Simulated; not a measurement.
# AsH, PBEsol: a self-consistent calculation at fixed positions

Program: an electronic-structure code (development build), plane waves with its own PAW datasets. The system is an isolated atom, molecule or cluster in a periodic box.

## Input

Lengths are in Å, energies in eV and positions fractional. Keys for the starting density, mixing and convergence are left out.

```yaml
crystal:
  lattice:
    - [10.190505, 0.0, 0.0]
    - [0.0, 11.078028, 0.0]
    - [0.0, 0.0, 9.956751]
  atoms:
    - { symbol: As, position: [0.53252026, 0.435713394, 0.513637249], spin: 2.0 }
    - { symbol: H, position: [0.46747974, 0.564286606, 0.486362751], spin: 0.0 }
kpoints:
  mp_grid: { grid: [1, 1, 1], shift: [0.0, 0.0, 0.0] }
magnetization:
  spin_polarized: true
scf:
  occupations: { method: fermi_dirac }
hamiltonian:
  pseudopotentials: { kind: paw }
  xc: pbesol
basis:
  ecutwfc: 420
```

## Result

- Free energy: -4825.9536 eV per cell, -2412.9768 eV per atom (its zero depends on the PAW datasets)
- Energy extrapolated to zero smearing: -4825.9535 eV per cell
- Valence electrons: 16
- k-points at the start of the run: 1
- Spin: collinear
- Total spin moment of the cell: about 2.0 μB

Electrons near each atom are the smooth valence density's integral over a sphere (radii in Å: As 1.40, H 0.66). The spheres may overlap, only waves up to 11 Å⁻¹ are summed, and the values aren't ionic charges. The spin moments are the program's own, from other spheres that don't overlap.

| Atom | Electrons | Spin moment, μB |
|---|---|---|
| As 1 | 13.73 | 0.17 |
| H 2 | 0.64 | -0.02 |

Long-wave Fourier components of the smooth valence density, as its integral over the cell times exp(-iG·r), in electrons:

| h k l | d, Å | Re | Im |
|---|---|---|---|
| 0 1 0 | 11.078 | -14.2 | -5.30 |
| 1 0 0 | 10.191 | -15.0 | 2.72 |
| 0 0 1 | 9.957 | -15.2 | 1.14 |
| 1 1 0 | 7.500 | 14.5 | 2.56 |
| 1 -1 0 | 7.500 | 12.1 | -7.40 |
| 0 1 1 | 7.405 | 14.0 | 4.04 |
| 0 1 -1 | 7.405 | 13.0 | 6.07 |
| 1 0 1 | 7.122 | 14.0 | -3.67 |
| 1 0 -1 | 7.122 | 14.5 | -1.52 |
| 1 1 1 | 5.991 | -14.1 | -1.41 |
| 1 1 -1 | 5.991 | -13.6 | -3.49 |
| 1 -1 1 | 5.991 | -10.9 | 7.94 |
| 1 -1 -1 | 5.991 | -12.3 | 6.19 |
| 0 2 0 | 5.539 | 9.61 | 8.80 |

This state isn't known to be the ground state.
